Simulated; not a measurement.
# Dy2Ru2As2O2, r2SCAN: a self-consistent calculation at fixed positions

Program: an electronic-structure code (development build), plane waves with its own PAW datasets. The cell matches entry 4329932 of the Crystallography Open Database, at 0.995 times its volume per atom.

## Input

Lengths are in Å, energies in eV and positions fractional. Keys for the starting density, mixing and convergence are left out.

```yaml
crystal:
  lattice:
    - [4.013861, 0.0, 0.0]
    - [0.0, 4.001461, 0.0]
    - [0.0, 0.0, 7.991949]
  atoms:
    - { symbol: Dy, position: [0.25, 0.25, 0.13183] }
    - { symbol: Dy, position: [0.75, 0.75, 0.86817] }
    - { symbol: Ru, position: [0.75, 0.25, 0.5007] }
    - { symbol: Ru, position: [0.25, 0.75, 0.4993] }
    - { symbol: As, position: [0.25, 0.25, 0.6682] }
    - { symbol: As, position: [0.75, 0.75, 0.3318] }
    - { symbol: O, position: [0.75, 0.25, 0.991] }
    - { symbol: O, position: [0.25, 0.75, 0.009] }
kpoints:
  mp_grid: { grid: [5, 5, 3], shift: [0.0, 0.0, 0.5] }
magnetization:
  spin_polarized: false
scf:
  occupations: { method: fermi_dirac }
  lower_state_search: standard
hamiltonian:
  pseudopotentials: { kind: paw }
  xc: r2scan
basis:
  ecutwfc: 500
```

## Result

- Free energy: -43884.9643 eV per cell, -5485.6205 eV per atom (its zero depends on the PAW datasets)
- Energy extrapolated to zero smearing: -43884.6658 eV per cell
- Valence electrons: 114
- k-points at the start of the run: 38 (the crystal's symmetry wasn't imposed)
- Spin: not polarised

Electrons near each atom are the smooth valence density's integral over a sphere (radii in Å: Dy 1.40, Ru 1.40, As 1.40, O 0.95). The spheres may overlap, only waves up to 11 Å⁻¹ are summed, and the values aren't ionic charges.

| Atom | Electrons |
|---|---|
| Dy 1 | 17.91 |
| Dy 2 | 17.91 |
| Ru 3 | 15.47 |
| Ru 4 | 15.47 |
| As 5 | 14.59 |
| As 6 | 14.59 |
| O 7 | 5.76 |
| O 8 | 5.76 |

Long-wave Fourier components of the smooth valence density, as its integral over the cell times exp(-iG·r), in electrons:

| h k l | d, Å | Re | Im |
|---|---|---|---|
| 0 0 1 | 7.992 | -6.96 | 0.00 |
| 0 0 2 | 3.996 | 19.5 | 0.00 |
| 1 0 1 | 3.587 | -1.97 | -0.02 |
| 1 0 -1 | 3.587 | 1.97 | 0.02 |
| 0 1 1 | 3.578 | -0.62 | 0.00 |
| 0 1 -1 | 3.578 | 0.62 | 0.00 |
| 1 1 0 | 2.834 | -16.4 | -0.02 |
| 1 -1 0 | 2.834 | 16.4 | 0.02 |
| 1 0 2 | 2.832 | -41.5 | -0.01 |
| 1 0 -2 | 2.832 | 41.5 | 0.01 |
| 0 1 2 | 2.828 | -39.8 | 0.00 |
| 0 1 -2 | 2.828 | 39.8 | 0.00 |
| 1 1 1 | 2.671 | -15.3 | -0.01 |
| 1 1 -1 | 2.671 | -15.3 | -0.01 |

This state isn't known to be the ground state.
